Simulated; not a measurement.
# Au4Pb2P4, r2SCAN: a self-consistent calculation at fixed positions

Program: an electronic-structure code (development build), plane waves with its own PAW datasets. The cell is strained, with displaced atoms. It was generated, and needn't be a real material.

## Input

Lengths are in Å, energies in eV and positions fractional. Keys for the starting density, mixing and convergence are left out.

```yaml
crystal:
  lattice:
    - [3.247898, -0.004536, 0.015779]
    - [1.631917, -5.699335, 0.011327]
    - [-0.054694, 0.006783, -11.262065]
  atoms:
    - { symbol: Au, position: [0.244911, 0.537792, 0.751536] }
    - { symbol: Au, position: [0.769752, 0.427208, 0.237846] }
    - { symbol: Au, position: [0.992957, 0.946319, 0.994463] }
    - { symbol: Au, position: [0.976039, 0.010815, 0.49574] }
    - { symbol: Pb, position: [0.435981, 0.044625, 0.747503] }
    - { symbol: Pb, position: [0.598854, 0.924706, 0.254201] }
    - { symbol: P, position: [0.246131, 0.630948, 0.975339] }
    - { symbol: P, position: [0.757761, 0.401418, 0.471177] }
    - { symbol: P, position: [0.791493, 0.398848, 0.048028] }
    - { symbol: P, position: [0.218901, 0.598532, 0.5398] }
kpoints:
  mp_grid: { grid: [6, 3, 2], shift: [0.5, 0.5, 0.0] }
magnetization:
  spin_polarized: false
scf:
  occupations: { method: fermi_dirac }
  lower_state_search: "off"
hamiltonian:
  pseudopotentials: { kind: paw }
  xc: r2scan
basis:
  ecutwfc: 500
```

## Result

- Free energy: -79529.7332 eV per cell, -7952.9733 eV per atom (its zero depends on the PAW datasets)
- Energy extrapolated to zero smearing: -79529.6743 eV per cell
- Valence electrons: 124
- k-points at the start of the run: 18
- Spin: not polarised

Electrons near each atom are the smooth valence density's integral over a sphere (radii in Å: Au 1.40, Pb 1.40, P 1.39). The spheres may overlap, only waves up to 11 Å⁻¹ are summed, and the values aren't ionic charges.

| Atom | Electrons |
|---|---|
| Au 1 | 17.89 |
| Au 2 | 18.06 |
| Au 3 | 18.40 |
| Au 4 | 18.03 |
| Pb 5 | 11.97 |
| Pb 6 | 11.97 |
| P 7 | 6.47 |
| P 8 | 5.20 |
| P 9 | 5.15 |
| P 10 | 5.13 |

Long-wave Fourier components of the smooth valence density, as its integral over the cell times exp(-iG·r), in electrons:

| h k l | d, Å | Re | Im |
|---|---|---|---|
| 0 0 1 | 11.262 | 0.97 | -0.14 |
| 0 1 0 | 5.697 | 10.6 | 3.49 |
| 0 0 2 | 5.631 | -9.41 | -1.35 |
| 0 1 -1 | 5.086 | 2.69 | 6.45 |
| 0 1 1 | 5.081 | -6.87 | 6.22 |
| 0 1 -2 | 4.007 | 30.9 | 0.92 |
| 0 1 2 | 4.002 | 27.2 | 9.95 |
| 0 0 3 | 3.754 | -2.65 | -0.51 |
| 0 1 -3 | 3.136 | 4.22 | 5.68 |
| 0 1 3 | 3.133 | 2.49 | 8.13 |
| 1 1 0 | 3.126 | 18.3 | 5.82 |
| 1 0 0 | 3.121 | 13.5 | 3.66 |
| 1 1 -1 | 3.019 | 22.1 | 3.58 |
| 1 0 -1 | 3.015 | -31.7 | 1.07 |

This state isn't known to be the ground state.
